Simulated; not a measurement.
# PN2H6F4, a composed functional: a self-consistent calculation at fixed positions

Program: an electronic-structure code (development build), plane waves with its own PAW datasets. The system is an isolated atom, molecule or cluster in a periodic box.

## Input

Lengths are in Å, energies in eV and positions fractional. Keys for the starting density, mixing and convergence are left out.

```yaml
crystal:
  lattice:
    - [15.969668, 0.0, 0.0]
    - [0.0, 15.969668, 0.0]
    - [0.0, 0.0, 15.969668]
  atoms:
    - { symbol: P, position: [0.5, 0.5, 0.5] }
    - { symbol: "N", position: [0.611318166, 0.5, 0.5] }
    - { symbol: H, position: [0.634311756, 0.5, 0.559588673] }
    - { symbol: H, position: [0.634311756, 0.448394695, 0.470205663] }
    - { symbol: H, position: [0.634311756, 0.551605305, 0.470205663] }
    - { symbol: "N", position: [0.5, 0.611318166, 0.5] }
    - { symbol: H, position: [0.5, 0.634311756, 0.559588673] }
    - { symbol: H, position: [0.551605305, 0.634311756, 0.470205663] }
    - { symbol: H, position: [0.448394695, 0.634311756, 0.470205663] }
    - { symbol: F, position: [0.399954166, 0.5, 0.5] }
    - { symbol: F, position: [0.5, 0.399954166, 0.5] }
    - { symbol: F, position: [0.5, 0.5, 0.600045834] }
    - { symbol: F, position: [0.5, 0.5, 0.399954166] }
kpoints:
  mp_grid: { grid: [1, 1, 1], shift: [0.0, 0.0, 0.0] }
magnetization:
  spin_polarized: false
scf:
  occupations: { method: fermi_dirac }
  lower_state_search: "off"
hamiltonian:
  pseudopotentials: { kind: paw }
  xc: { exchange: { rpw86: 0.46, slater: 0.54 }, correlation: pbe }
basis:
  ecutwfc: 420
```

## Result

- Free energy: -4780.6924 eV per cell, -367.7456 eV per atom (its zero depends on the PAW datasets)
- Energy extrapolated to zero smearing: -4780.6231 eV per cell
- Valence electrons: 49
- k-points at the start of the run: 1
- Spin: not polarised

Electrons near each atom are the smooth valence density's integral over a sphere (radii in Å: P 1.39, N 1.02, H 0.66, F 0.96). The spheres may overlap, only waves up to 11 Å⁻¹ are summed, and the values aren't ionic charges.

| Atom | Electrons |
|---|---|
| P 1 | 10.21 |
| N 2 | 5.63 |
| H 3 | 0.93 |
| H 4 | 0.93 |
| H 5 | 0.94 |
| N 6 | 5.63 |
| H 7 | 0.93 |
| H 8 | 0.94 |
| H 9 | 0.93 |
| F 10 | 6.82 |
| F 11 | 6.82 |
| F 12 | 6.83 |
| F 13 | 6.82 |

Long-wave Fourier components of the smooth valence density, as its integral over the cell times exp(-iG·r), in electrons:

| h k l | d, Å | Re | Im |
|---|---|---|---|
| 0 0 1 | 15.970 | -45.3 | -0.04 |
| 0 1 0 | 15.970 | -44.6 | 1.19 |
| 1 0 0 | 15.970 | -44.6 | 1.19 |
| 0 1 1 | 11.292 | 41.1 | -1.02 |
| 0 1 -1 | 11.292 | 41.0 | -1.05 |
| 1 0 1 | 11.292 | 41.1 | -1.02 |
| 1 0 -1 | 11.292 | 41.0 | -1.05 |
| 1 1 0 | 11.292 | 40.3 | -1.94 |
| 1 -1 0 | 11.292 | 40.7 | 0.00 |
| 1 1 1 | 9.220 | -36.9 | 1.70 |
| 1 1 -1 | 9.220 | -36.9 | 1.65 |
| 1 -1 1 | 9.220 | -37.2 | -0.02 |
| 1 -1 -1 | 9.220 | -37.2 | 0.02 |
| 0 0 2 | 7.985 | 35.7 | 0.12 |

This state isn't known to be the ground state.
